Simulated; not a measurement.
# Al2Lu, PBE: a self-consistent calculation at fixed positions

Program: an electronic-structure code (development build), plane waves with its own PAW datasets. The cell is a known structure type with other elements put in, then strained and with its atoms displaced. It was generated, and needn't be a real material.

## Input

Lengths are in Å, energies in eV and positions fractional. Keys for the starting density, mixing and convergence are left out.

```yaml
crystal:
  lattice:
    - [4.265776, 0.011729, -0.005497]
    - [-2.12273, 3.685219, -0.003285]
    - [-0.005213, -0.006607, 4.046759]
  atoms:
    - { symbol: Al, position: [0.351525, 0.670335, 0.502002] }
    - { symbol: Al, position: [0.675333, 0.334145, 0.543028] }
    - { symbol: Lu, position: [0.9147, 0.974524, 0.957159] }
kpoints:
  mp_grid: { grid: [5, 5, 5], shift: [0.0, 0.0, 0.5] }
magnetization:
  spin_polarized: false
scf:
  occupations: { method: fermi_dirac, width: 0.0567 }
  lower_state_search: "off"
hamiltonian:
  pseudopotentials: { kind: paw }
  xc: pbe
basis:
  ecutwfc: 420
```

## Result

- Free energy: -15807.8141 eV per cell, -5269.2714 eV per atom (its zero depends on the PAW datasets)
- Energy extrapolated to zero smearing: -15807.8063 eV per cell
- Valence electrons: 31
- k-points at the start of the run: 63
- Spin: not polarised

Electrons near each atom are the smooth valence density's integral over a sphere (radii in Å: Al 1.40, Lu 1.40). The spheres may overlap, only waves up to 11 Å⁻¹ are summed, and the values aren't ionic charges.

| Atom | Electrons |
|---|---|
| Al 1 | 2.33 |
| Al 2 | 2.35 |
| Lu 3 | 22.86 |

Long-wave Fourier components of the smooth valence density, as its integral over the cell times exp(-iG·r), in electrons:

| h k l | d, Å | Re | Im |
|---|---|---|---|
| 0 0 1 | 4.047 | 16.7 | 5.69 |
| 1 0 0 | 3.702 | 15.3 | 9.89 |
| 0 1 0 | 3.691 | 17.8 | 3.07 |
| 1 -1 0 | 3.685 | 16.7 | 7.10 |
| 1 0 -1 | 2.737 | 16.0 | 4.28 |
| 0 1 -1 | 2.732 | 16.3 | -1.73 |
| 1 0 1 | 2.726 | 11.4 | 11.5 |
| 1 -1 -1 | 2.725 | 16.3 | 1.73 |
| 1 -1 1 | 2.724 | 13.2 | 9.57 |
| 0 1 1 | 2.723 | 15.0 | 6.63 |
| 1 1 0 | 2.137 | 10.0 | 8.60 |
| 2 -1 0 | 2.133 | 7.94 | 10.6 |
| 1 -2 0 | 2.126 | 12.8 | 2.86 |
| 0 0 2 | 2.023 | 10.8 | 6.50 |

This state isn't known to be the ground state.
